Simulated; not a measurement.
# Eu4Zn4C6, PBE: a self-consistent calculation at fixed positions

Program: an electronic-structure code (development build), plane waves with its own PAW datasets. The cell is a known structure type with other elements put in, then strained and with its atoms displaced. It was generated, and needn't be a real material.

## Input

Lengths are in Å, energies in eV and positions fractional. Keys for the starting density, mixing and convergence are left out.

```yaml
crystal:
  lattice:
    - [0.000581, 3.828532, -0.003439]
    - [7.249799, -1.913164, -0.009789]
    - [-0.848792, 1.921857, -8.590782]
  atoms:
    - { symbol: Eu, position: [0.279913, 0.886262, 0.32614] }
    - { symbol: Eu, position: [0.703166, 0.137816, 0.668429] }
    - { symbol: Eu, position: [0.365067, 0.71971, 0.942102] }
    - { symbol: Eu, position: [0.616891, 0.25669, 0.036883] }
    - { symbol: Zn, position: [0.028342, 0.757886, 0.701175] }
    - { symbol: Zn, position: [0.919441, 0.229252, 0.305404] }
    - { symbol: Zn, position: [0.415192, 0.456522, 0.644279] }
    - { symbol: Zn, position: [0.580237, 0.540165, 0.350408] }
    - { symbol: C, position: [0.069011, 0.023517, 0.880781] }
    - { symbol: C, position: [0.940949, 0.972521, 0.113229] }
    - { symbol: C, position: [0.149918, 0.511634, 0.207835] }
    - { symbol: C, position: [0.8406, 0.49988, 0.797595] }
    - { symbol: C, position: [0.41612, 0.242866, 0.457432] }
    - { symbol: C, position: [0.621134, 0.761689, 0.550636] }
kpoints:
  mp_grid: { grid: [5, 3, 2], shift: [0.5, 0.5, 0.0] }
magnetization:
  spin_polarized: false
scf:
  occupations: { method: fermi_dirac }
  lower_state_search: "off"
hamiltonian:
  pseudopotentials: { kind: paw }
  xc: pbe
basis:
  ecutwfc: 420
```

## Result

- Free energy: -49814.6780 eV per cell, -3558.1913 eV per atom (its zero depends on the PAW datasets)
- Energy extrapolated to zero smearing: -49813.0994 eV per cell
- Valence electrons: 140
- k-points at the start of the run: 16
- Spin: not polarised

Electrons near each atom are the smooth valence density's integral over a sphere (radii in Å: Eu 1.40, Zn 1.40, C 1.06). The spheres may overlap, only waves up to 11 Å⁻¹ are summed, and the values aren't ionic charges.

| Atom | Electrons |
|---|---|
| Eu 1 | 14.70 |
| Eu 2 | 14.71 |
| Eu 3 | 14.70 |
| Eu 4 | 14.70 |
| Zn 5 | 11.48 |
| Zn 6 | 11.42 |
| Zn 7 | 11.41 |
| Zn 8 | 11.33 |
| C 9 | 3.36 |
| C 10 | 3.35 |
| C 11 | 3.41 |
| C 12 | 3.49 |
| C 13 | 3.49 |
| C 14 | 3.41 |

Long-wave Fourier components of the smooth valence density, as its integral over the cell times exp(-iG·r), in electrons:

| h k l | d, Å | Re | Im |
|---|---|---|---|
| 0 0 1 | 8.590 | -5.65 | 1.89 |
| 0 1 0 | 7.216 | -1.58 | -1.63 |
| 0 1 -1 | 5.809 | 9.49 | 3.74 |
| 0 1 1 | 5.279 | -5.08 | -1.57 |
| 0 0 2 | 4.295 | -13.7 | 2.66 |
| 0 1 -2 | 3.859 | 14.1 | -2.54 |
| 1 -1 1 | 3.637 | -11.5 | 1.15 |
| 1 0 0 | 3.635 | -16.0 | 1.90 |
| 0 2 0 | 3.608 | -18.4 | -4.47 |
| 1 0 1 | 3.601 | -4.49 | -2.44 |
| 1 -1 0 | 3.598 | -14.4 | -3.52 |
| 0 1 2 | 3.543 | -15.9 | -2.57 |
| 0 2 -1 | 3.448 | -23.4 | 2.17 |
| 0 2 1 | 3.217 | -2.57 | -6.77 |

This state isn't known to be the ground state.
